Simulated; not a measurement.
# CRh2B2Er, PBE +U: a self-consistent calculation at fixed positions

Program: an electronic-structure code (development build), plane waves with its own PAW datasets. The cell is a known structure type with other elements put in, at an estimated volume. It was generated, and needn't be a real material.

## Input

Lengths are in Å, energies in eV and positions fractional. Keys for the starting density, mixing and convergence are left out.

```yaml
crystal:
  lattice:
    - [0.0, 3.71361787, 0.0]
    - [3.71361787, 0.0, 0.0]
    - [1.85680893, 1.85680893, -4.91670219]
  atoms:
    - { symbol: C, position: [0.0, 0.0, 0.0] }
    - { symbol: Rh, position: [0.75, 0.25, 0.5], spin: 1.0 }
    - { symbol: Rh, position: [0.25, 0.75, 0.5], spin: -1.0 }
    - { symbol: B, position: [0.14772, 0.14772, 0.70456] }
    - { symbol: B, position: [0.85228, 0.85228, 0.29544] }
    - { symbol: Er, position: [0.5, 0.5, 0.0], spin: 3.0 }
kpoints:
  mp_grid: { grid: [5, 5, 4], shift: [0.5, 0.5, 0.0] }
magnetization:
  spin_polarized: true
scf:
  occupations: { method: methfessel_paxton, width: 0.1117 }
hamiltonian:
  pseudopotentials: { kind: paw }
  xc: pbe
  hubbard:
    projectors: all-electron-ortho-atomic
    sites:
      - { species: Er, l: f, u_eff: 6.44 }
      - { species: Rh, l: d, u_eff: 1.2 }
basis:
  ecutwfc: 420
```

## Result

- Free energy: -25456.3332 eV per cell, -4242.7222 eV per atom (its zero depends on the PAW datasets)
- Energy extrapolated to zero smearing: -25456.3330 eV per cell
- Valence electrons: 66
- k-points at the start of the run: 51 (the crystal's symmetry wasn't imposed)
- Spin: collinear
- Total spin moment of the cell: about 3.0 μB

Electrons near each atom are the smooth valence density's integral over a sphere (radii in Å: C 1.06, Rh 1.40, B 1.15, Er 1.40). The spheres may overlap, only waves up to 11 Å⁻¹ are summed, and the values aren't ionic charges. The spin moments are the program's own, from other spheres that don't overlap.

| Atom | Electrons | Spin moment, μB |
|---|---|---|
| C 1 | 4.29 | -0.01 |
| Rh 2 | 16.98 | 0.00 |
| Rh 3 | 16.98 | 0.00 |
| B 4 | 3.74 | 0.00 |
| B 5 | 3.74 | 0.00 |
| Er 6 | 19.86 | 2.99 |

Long-wave Fourier components of the smooth valence density, as its integral over the cell times exp(-iG·r), in electrons:

| h k l | d, Å | Re | Im |
|---|---|---|---|
| 0 0 1 | 4.917 | -8.10 | 0.00 |
| 0 1 0 | 3.474 | -10.9 | 0.00 |
| 1 0 0 | 3.474 | -10.9 | 0.00 |
| 0 1 1 | 3.474 | -10.9 | 0.00 |
| 1 0 1 | 3.474 | -10.9 | 0.00 |
| 1 1 1 | 2.626 | -1.62 | 0.00 |
| 1 -1 0 | 2.626 | -1.64 | 0.00 |
| 0 0 2 | 2.458 | 30.2 | 0.00 |
| 0 1 -1 | 2.458 | -12.2 | 0.00 |
| 1 0 -1 | 2.458 | -12.2 | 0.00 |
| 0 1 2 | 2.458 | -12.2 | 0.00 |
| 1 0 2 | 2.458 | -12.2 | 0.00 |
| 1 1 0 | 2.316 | 29.4 | 0.00 |
| 1 -1 1 | 2.316 | 29.4 | 0.00 |

This state isn't known to be the ground state. An open f shell has many self-consistent states, and a run often ends in a higher one.
